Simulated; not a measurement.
# W4HgSb2, r2SCAN: a self-consistent calculation at fixed positions

Program: an electronic-structure code (development build), plane waves with its own PAW datasets. The cell is a known structure type with other elements put in, then strained and with its atoms displaced. It was generated, and needn't be a real material.

## Input

Lengths are in Å, energies in eV and positions fractional. Keys for the starting density, mixing and convergence are left out.

```yaml
crystal:
  lattice:
    - [5.163051, 0.022268, -0.048389]
    - [-2.562241, 4.381869, 0.069008]
    - [-0.094815, -2.841019, 8.494152]
  atoms:
    - { symbol: W, position: [0.280062, 0.451361, 0.635215] }
    - { symbol: W, position: [0.816644, 0.626335, 0.378427] }
    - { symbol: Hg, position: [0.998792, 0.024398, 0.010098] }
    - { symbol: Sb, position: [0.094644, 0.235615, 0.282465] }
    - { symbol: Sb, position: [0.026915, 0.812553, 0.719941] }
    - { symbol: W, position: [0.434889, 0.776089, 0.203142] }
    - { symbol: W, position: [0.593285, 0.194493, 0.790086] }
kpoints:
  mp_grid: { grid: [4, 4, 2], shift: [0.5, 0.0, 0.5] }
magnetization:
  spin_polarized: false
scf:
  occupations: { method: gaussian, width: 0.0541 }
  lower_state_search: "off"
hamiltonian:
  pseudopotentials: { kind: paw }
  xc: r2scan
basis:
  ecutwfc: 500
```

## Result

- Free energy: -68397.4338 eV per cell, -9771.0620 eV per atom (its zero depends on the PAW datasets)
- Energy extrapolated to zero smearing: -68397.4285 eV per cell
- Valence electrons: 106
- k-points at the start of the run: 16
- Spin: not polarised

Electrons near each atom are the smooth valence density's integral over a sphere (radii in Å: W 1.40, Hg 1.40, Sb 1.40). The spheres may overlap, only waves up to 11 Å⁻¹ are summed, and the values aren't ionic charges.

| Atom | Electrons |
|---|---|
| W 1 | 11.96 |
| W 2 | 11.90 |
| Hg 3 | 18.85 |
| Sb 4 | 13.39 |
| Sb 5 | 13.37 |
| W 6 | 11.98 |
| W 7 | 12.06 |

Long-wave Fourier components of the smooth valence density, as its integral over the cell times exp(-iG·r), in electrons:

| h k l | d, Å | Re | Im |
|---|---|---|---|
| 0 0 1 | 8.521 | 2.47 | -0.23 |
| 1 0 0 | 4.397 | 20.7 | -7.31 |
| 1 -1 0 | 4.388 | 20.2 | 2.25 |
| 0 1 -1 | 4.314 | 22.6 | -6.48 |
| 0 0 2 | 4.261 | -23.0 | -2.32 |
| 1 0 -1 | 4.226 | 4.96 | 4.59 |
| 0 1 0 | 4.180 | 9.27 | 1.37 |
| 1 -1 1 | 4.154 | 24.2 | -2.43 |
| 1 -1 -1 | 3.689 | -14.2 | 10.7 |
| 1 0 1 | 3.652 | 5.38 | -0.80 |
| 0 1 -2 | 3.586 | -0.37 | -1.01 |
| 1 0 -2 | 3.375 | 27.7 | 3.16 |
| 0 1 1 | 3.366 | 25.5 | -2.41 |
| 1 -1 2 | 3.306 | 28.9 | -0.22 |

This state isn't known to be the ground state.
